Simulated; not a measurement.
# RuN2F6, PBE: a self-consistent calculation at fixed positions

Program: an electronic-structure code (development build), plane waves with its own PAW datasets. The cell is a known structure type with other elements put in, at an estimated volume. It was generated, and needn't be a real material.

## Input

Lengths are in Å, energies in eV and positions fractional. Keys for the starting density, mixing and convergence are left out.

```yaml
crystal:
  lattice:
    - [2.969571, 5.143446, 0.0]
    - [-2.969571, 5.143446, 0.0]
    - [0.0, 0.0, 4.620979]
  atoms:
    - { symbol: Ru, position: [0.0, 0.0, 0.0] }
    - { symbol: "N", position: [0.6667, 0.6666, 0.703] }
    - { symbol: "N", position: [0.3333, 0.3334, 0.297] }
    - { symbol: F, position: [0.3126, 0.8437, 0.2324] }
    - { symbol: F, position: [0.8437, 0.3126, 0.2324] }
    - { symbol: F, position: [0.8437, 0.8437, 0.2324] }
    - { symbol: F, position: [0.1563, 0.1563, 0.7676] }
    - { symbol: F, position: [0.1563, 0.6874, 0.7676] }
    - { symbol: F, position: [0.6874, 0.1563, 0.7676] }
kpoints:
  mp_grid: { grid: [4, 4, 4], shift: [0.0, 0.0, 0.5] }
magnetization:
  spin_polarized: false
scf:
  occupations: { method: fermi_dirac, width: 0.0308 }
  lower_state_search: "off"
hamiltonian:
  pseudopotentials: { kind: paw }
  xc: pbe
basis:
  ecutwfc: 420
```

## Result

- Free energy: -11475.5565 eV per cell, -1275.0618 eV per atom (its zero depends on the PAW datasets)
- Energy extrapolated to zero smearing: -11475.5157 eV per cell
- Valence electrons: 68
- k-points at the start of the run: 20
- Spin: not polarised

Electrons near each atom are the smooth valence density's integral over a sphere (radii in Å: Ru 1.40, N 1.02, F 0.96). The spheres may overlap, only waves up to 11 Å⁻¹ are summed, and the values aren't ionic charges.

| Atom | Electrons |
|---|---|
| Ru 1 | 15.59 |
| N 2 | 3.90 |
| N 3 | 3.90 |
| F 4 | 6.59 |
| F 5 | 6.59 |
| F 6 | 6.59 |
| F 7 | 6.59 |
| F 8 | 6.59 |
| F 9 | 6.59 |

Long-wave Fourier components of the smooth valence density, as its integral over the cell times exp(-iG·r), in electrons:

| h k l | d, Å | Re | Im |
|---|---|---|---|
| 0 1 0 | 5.143 | 18.0 | 0.00 |
| 1 0 0 | 5.143 | 18.0 | 0.00 |
| 1 1 0 | 5.143 | 18.0 | 0.00 |
| 0 0 1 | 4.621 | 14.1 | 0.00 |
| 0 1 1 | 3.437 | 15.1 | 0.00 |
| 0 1 -1 | 3.437 | 9.37 | 0.00 |
| 1 0 1 | 3.437 | 15.1 | 0.00 |
| 1 0 -1 | 3.437 | 9.37 | 0.00 |
| 1 1 1 | 3.437 | 9.37 | 0.00 |
| 1 1 -1 | 3.437 | 15.1 | 0.00 |
| 1 -1 0 | 2.970 | 4.89 | 0.00 |
| 1 2 0 | 2.970 | 4.89 | 0.00 |
| 2 1 0 | 2.970 | 4.89 | 0.00 |
| 0 2 0 | 2.572 | -8.98 | 0.00 |

This state isn't known to be the ground state.
